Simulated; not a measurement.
# Nb6Sn2, PBE: a self-consistent calculation at fixed positions

Program: an electronic-structure code (development build), plane waves with its own PAW datasets. The cell is a known structure type with other elements put in, then strained and with its atoms displaced. It was generated, and needn't be a real material.

## Input

Lengths are in Å, energies in eV and positions fractional. Keys for the starting density, mixing and convergence are left out.

```yaml
crystal:
  lattice:
    - [5.263892, 0.070953, -0.057293]
    - [0.070953, 5.092723, 0.011493]
    - [-0.057293, 0.011493, 5.22777]
  atoms:
    - { symbol: Nb, position: [0.283448, 0.043556, 0.471712] }
    - { symbol: Nb, position: [0.561645, 0.746639, 0.012788] }
    - { symbol: Nb, position: [0.754864, 0.976501, 0.576659] }
    - { symbol: Nb, position: [0.481454, 0.234772, 0.981832] }
    - { symbol: Nb, position: [0.956784, 0.463837, 0.731978] }
    - { symbol: Nb, position: [0.949611, 0.524353, 0.22204] }
    - { symbol: Sn, position: [0.968417, 0.047904, 0.040758] }
    - { symbol: Sn, position: [0.510117, 0.424818, 0.50907] }
kpoints:
  mp_grid: { grid: [4, 4, 4], shift: [0.5, 0.5, 0.5] }
magnetization:
  spin_polarized: false
scf:
  occupations: { method: fermi_dirac, width: 0.0272 }
  lower_state_search: "off"
hamiltonian:
  pseudopotentials: { kind: paw }
  xc: pbe
basis:
  ecutwfc: 420
```

## Result

- Free energy: -39357.3025 eV per cell, -4919.6628 eV per atom (its zero depends on the PAW datasets)
- Energy extrapolated to zero smearing: -39357.2944 eV per cell
- Valence electrons: 106
- k-points at the start of the run: 32
- Spin: not polarised

Electrons near each atom are the smooth valence density's integral over a sphere (radii in Å: Nb 1.40, Sn 1.40). The spheres may overlap, only waves up to 11 Å⁻¹ are summed, and the values aren't ionic charges.

| Atom | Electrons |
|---|---|
| Nb 1 | 11.77 |
| Nb 2 | 11.79 |
| Nb 3 | 11.78 |
| Nb 4 | 11.77 |
| Nb 5 | 11.74 |
| Nb 6 | 11.76 |
| Sn 7 | 12.89 |
| Sn 8 | 13.00 |

Long-wave Fourier components of the smooth valence density, as its integral over the cell times exp(-iG·r), in electrons:

| h k l | d, Å | Re | Im |
|---|---|---|---|
| 1 0 0 | 5.261 | -2.13 | 12.0 |
| 0 0 1 | 5.227 | 1.52 | 1.19 |
| 0 1 0 | 5.091 | 1.41 | -10.5 |
| 1 0 -1 | 3.749 | 8.95 | 7.03 |
| 1 1 0 | 3.710 | -7.08 | -1.31 |
| 1 0 1 | 3.668 | 0.47 | 1.63 |
| 0 1 1 | 3.656 | 5.50 | 3.04 |
| 0 1 -1 | 3.638 | -1.10 | 3.51 |
| 1 -1 0 | 3.610 | 6.30 | -5.23 |
| 1 1 -1 | 3.042 | 3.68 | -3.07 |
| 1 1 1 | 3.009 | -3.91 | -4.41 |
| 1 -1 -1 | 2.996 | 5.58 | 9.64 |
| 1 -1 1 | 2.945 | -3.54 | 5.65 |
| 2 0 0 | 2.631 | 22.2 | 8.33 |

This state isn't known to be the ground state.
